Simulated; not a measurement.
# Au4In8, r2SCAN: a self-consistent calculation at fixed positions

Program: an electronic-structure code (development build), plane waves with its own PAW datasets. The cell is a crystal's, with a point defect. It was generated, and needn't be a real material.

## Input

Lengths are in Å, energies in eV and positions fractional. Keys for the starting density, mixing and convergence are left out.

```yaml
crystal:
  lattice:
    - [6.690113, 0.094338, -0.080435]
    - [0.094338, 6.346926, -0.12256]
    - [-0.080435, -0.12256, 6.570947]
  atoms:
    - { symbol: Au, position: [0.01862, 0.012465, 0.982879] }
    - { symbol: In, position: [0.493339, 0.983807, 0.515685] }
    - { symbol: Au, position: [0.501425, 0.517302, 0.022352] }
    - { symbol: Au, position: [0.041872, 0.485647, 0.531901] }
    - { symbol: In, position: [0.352389, 0.394501, 0.392699] }
    - { symbol: In, position: [0.150992, 0.634295, 0.878551] }
    - { symbol: In, position: [0.873814, 0.148366, 0.636884] }
    - { symbol: In, position: [0.648166, 0.891441, 0.142736] }
    - { symbol: In, position: [0.628107, 0.60009, 0.623112] }
    - { symbol: In, position: [0.870264, 0.372085, 0.142903] }
    - { symbol: In, position: [0.107931, 0.922596, 0.386467] }
    - { symbol: Au, position: [0.363032, 0.115227, 0.898023] }
kpoints:
  mp_grid: { grid: [3, 3, 3], shift: [0.5, 0.0, 0.5] }
magnetization:
  spin_polarized: false
scf:
  occupations: { method: fermi_dirac }
  lower_state_search: "off"
hamiltonian:
  pseudopotentials: { kind: paw }
  xc: r2scan
basis:
  ecutwfc: 500
```

## Result

- Free energy: -97547.2668 eV per cell, -8128.9389 eV per atom (its zero depends on the PAW datasets)
- Energy extrapolated to zero smearing: -97547.1815 eV per cell
- Valence electrons: 180
- k-points at the start of the run: 14
- Spin: not polarised

Electrons near each atom are the smooth valence density's integral over a sphere (radii in Å: Au 1.40, In 1.40). The spheres may overlap, only waves up to 11 Å⁻¹ are summed, and the values aren't ionic charges.

| Atom | Electrons |
|---|---|
| Au 1 | 18.14 |
| In 2 | 11.70 |
| Au 3 | 18.01 |
| Au 4 | 18.21 |
| In 5 | 11.72 |
| In 6 | 11.60 |
| In 7 | 11.63 |
| In 8 | 11.47 |
| In 9 | 11.52 |
| In 10 | 11.46 |
| In 11 | 11.53 |
| Au 12 | 17.92 |

Long-wave Fourier components of the smooth valence density, as its integral over the cell times exp(-iG·r), in electrons:

| h k l | d, Å | Re | Im |
|---|---|---|---|
| 1 0 0 | 6.687 | 3.56 | -11.5 |
| 0 0 1 | 6.566 | 8.83 | 6.31 |
| 0 1 0 | 6.342 | -0.74 | -7.75 |
| 1 0 -1 | 4.741 | -14.8 | -4.04 |
| 1 1 0 | 4.668 | 3.95 | -6.65 |
| 0 1 -1 | 4.649 | 9.48 | -1.55 |
| 1 0 1 | 4.631 | -2.65 | 0.47 |
| 1 -1 0 | 4.538 | 8.76 | 3.95 |
| 0 1 1 | 4.479 | 13.2 | 1.16 |
| 1 1 -1 | 3.886 | 20.7 | -0.76 |
| 1 -1 1 | 3.752 | 26.8 | -15.4 |
| 1 1 1 | 3.728 | 22.4 | -5.83 |
| 1 -1 -1 | 3.714 | 18.2 | -3.73 |
| 2 0 0 | 3.343 | 36.2 | -3.86 |

This state isn't known to be the ground state.
